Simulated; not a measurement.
# F3VK, a composed functional: a self-consistent calculation at fixed positions

Program: an electronic-structure code (development build), plane waves with its own PAW datasets. The cell is a crystal's, with a point defect. It was generated, and needn't be a real material.

## Input

Lengths are in Å, energies in eV and positions fractional. Keys for the starting density, mixing and convergence are left out.

```yaml
crystal:
  lattice:
    - [4.269913, -0.030708, 0.018302]
    - [-0.030708, 4.118226, 0.015523]
    - [0.018302, 0.015523, 4.284479]
  atoms:
    - { symbol: F, position: [0.482998, 0.516579, 0.504602] }
    - { symbol: F, position: [0.488103, 0.467658, 0.978544] }
    - { symbol: F, position: [0.995167, 0.487547, 0.521206] }
    - { symbol: V, position: [0.527697, 0.969537, 0.447358], spin: 2.0 }
    - { symbol: K, position: [0.009845, 0.995035, 0.994341] }
kpoints:
  mp_grid: { grid: [3, 3, 3], shift: [0, 0, 0] }
magnetization:
  spin_polarized: true
scf:
  occupations: { method: fermi_dirac, width: 0.0228 }
hamiltonian:
  pseudopotentials: { kind: paw }
  xc: { exchange: pbe, correlation: pbe, exx: { coeff: 0.121 } }
basis:
  ecutwfc: 420
```

## Result

The hybrid ran on the mesh above. Its free energy and density were then corrected to a 4×5×4 mesh, by adding the change that a PBE run showed between the two meshes.

- Free energy: -6872.5136 eV per cell, -1374.5027 eV per atom (its zero depends on the PAW datasets)
- Valence electrons: 43
- k-points at the start of the run: 14
- Spin: collinear
- Total spin moment of the cell: about 3.0 μB

Electrons near each atom are the smooth valence density's integral over a sphere (radii in Å: F 0.96, V 1.40, K 1.40). The spheres may overlap, only waves up to 11 Å⁻¹ are summed, and the values aren't ionic charges. The spin moments are the program's own, from other spheres that don't overlap.

| Atom | Electrons | Spin moment, μB |
|---|---|---|
| F 1 | 6.72 | -0.11 |
| F 2 | 6.66 | 0.00 |
| F 3 | 6.67 | 0.00 |
| V 4 | 11.76 | 2.01 |
| K 5 | 7.87 | 0.05 |

Long-wave Fourier components of the smooth valence density, as its integral over the cell times exp(-iG·r), in electrons:

| h k l | d, Å | Re | Im |
|---|---|---|---|
| 0 0 1 | 4.284 | -9.17 | -1.14 |
| 1 0 0 | 4.269 | -9.50 | 0.38 |
| 0 1 0 | 4.118 | -2.84 | 0.98 |
| 1 0 1 | 3.037 | 7.73 | 1.02 |
| 1 0 -1 | 3.011 | 6.64 | -4.36 |
| 1 -1 0 | 2.986 | 2.55 | 3.23 |
| 0 1 1 | 2.980 | 3.56 | -6.71 |
| 0 1 -1 | 2.958 | 2.08 | 1.42 |
| 1 1 0 | 2.942 | 1.94 | 0.57 |
| 1 -1 1 | 2.450 | 16.1 | -2.27 |
| 1 -1 -1 | 2.449 | 14.3 | -7.09 |
| 1 1 1 | 2.438 | 15.2 | 4.44 |
| 1 1 -1 | 2.413 | 15.3 | -0.67 |
| 0 0 2 | 2.142 | 20.8 | 3.84 |

This state isn't known to be the ground state.
